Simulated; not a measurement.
# PbOSc3, PBE: a self-consistent calculation at fixed positions

Program: an electronic-structure code (development build), plane waves with its own PAW datasets. The cell is a known structure type with other elements put in, then strained and with its atoms displaced. It was generated, and needn't be a real material.

## Input

Lengths are in Å, energies in eV and positions fractional. Keys for the starting density, mixing and convergence are left out.

```yaml
crystal:
  lattice:
    - [4.700056, -0.068743, -0.093268]
    - [-0.068743, 4.575209, -0.118545]
    - [-0.093268, -0.118545, 4.479314]
  atoms:
    - { symbol: Pb, position: [0.985213, 0.990939, 0.994144] }
    - { symbol: O, position: [0.505664, 0.508558, 0.511119] }
    - { symbol: Sc, position: [0.008574, 0.476304, 0.503665] }
    - { symbol: Sc, position: [0.476598, 0.00936, 0.483536] }
    - { symbol: Sc, position: [0.49694, 0.493701, 0.992256] }
kpoints:
  mp_grid: { grid: [4, 4, 4], shift: [0.5, 0.0, 0.0] }
magnetization:
  spin_polarized: false
scf:
  occupations: { method: fermi_dirac }
  lower_state_search: "off"
hamiltonian:
  pseudopotentials: { kind: paw }
  xc: pbe
basis:
  ecutwfc: 420
```

## Result

- Free energy: -18885.4529 eV per cell, -3777.0906 eV per atom (its zero depends on the PAW datasets)
- Energy extrapolated to zero smearing: -18885.3610 eV per cell
- Valence electrons: 53
- k-points at the start of the run: 32
- Spin: not polarised

Electrons near each atom are the smooth valence density's integral over a sphere (radii in Å: Pb 1.40, O 0.95, Sc 1.40). The spheres may overlap, only waves up to 11 Å⁻¹ are summed, and the values aren't ionic charges.

| Atom | Electrons |
|---|---|
| Pb 1 | 12.20 |
| O 2 | 5.67 |
| Sc 3 | 9.58 |
| Sc 4 | 9.61 |
| Sc 5 | 9.65 |

Long-wave Fourier components of the smooth valence density, as its integral over the cell times exp(-iG·r), in electrons:

| h k l | d, Å | Re | Im |
|---|---|---|---|
| 1 0 0 | 4.695 | -3.08 | -0.71 |
| 0 1 0 | 4.569 | -3.05 | -1.22 |
| 0 0 1 | 4.472 | -3.08 | 0.49 |
| 1 -1 0 | 3.327 | 6.42 | 0.22 |
| 1 0 -1 | 3.308 | 6.07 | 1.35 |
| 0 1 -1 | 3.284 | 6.03 | 2.60 |
| 1 1 0 | 3.224 | 5.90 | -0.06 |
| 1 0 1 | 3.173 | 5.64 | 2.25 |
| 0 1 1 | 3.114 | 5.72 | 0.12 |
| 1 1 -1 | 2.702 | 19.7 | 1.49 |
| 1 -1 1 | 2.681 | 19.2 | 1.33 |
| 1 -1 -1 | 2.658 | 19.3 | -1.21 |
| 1 1 1 | 2.537 | 18.1 | 3.77 |
| 2 0 0 | 2.348 | 23.8 | 1.86 |

This state isn't known to be the ground state.
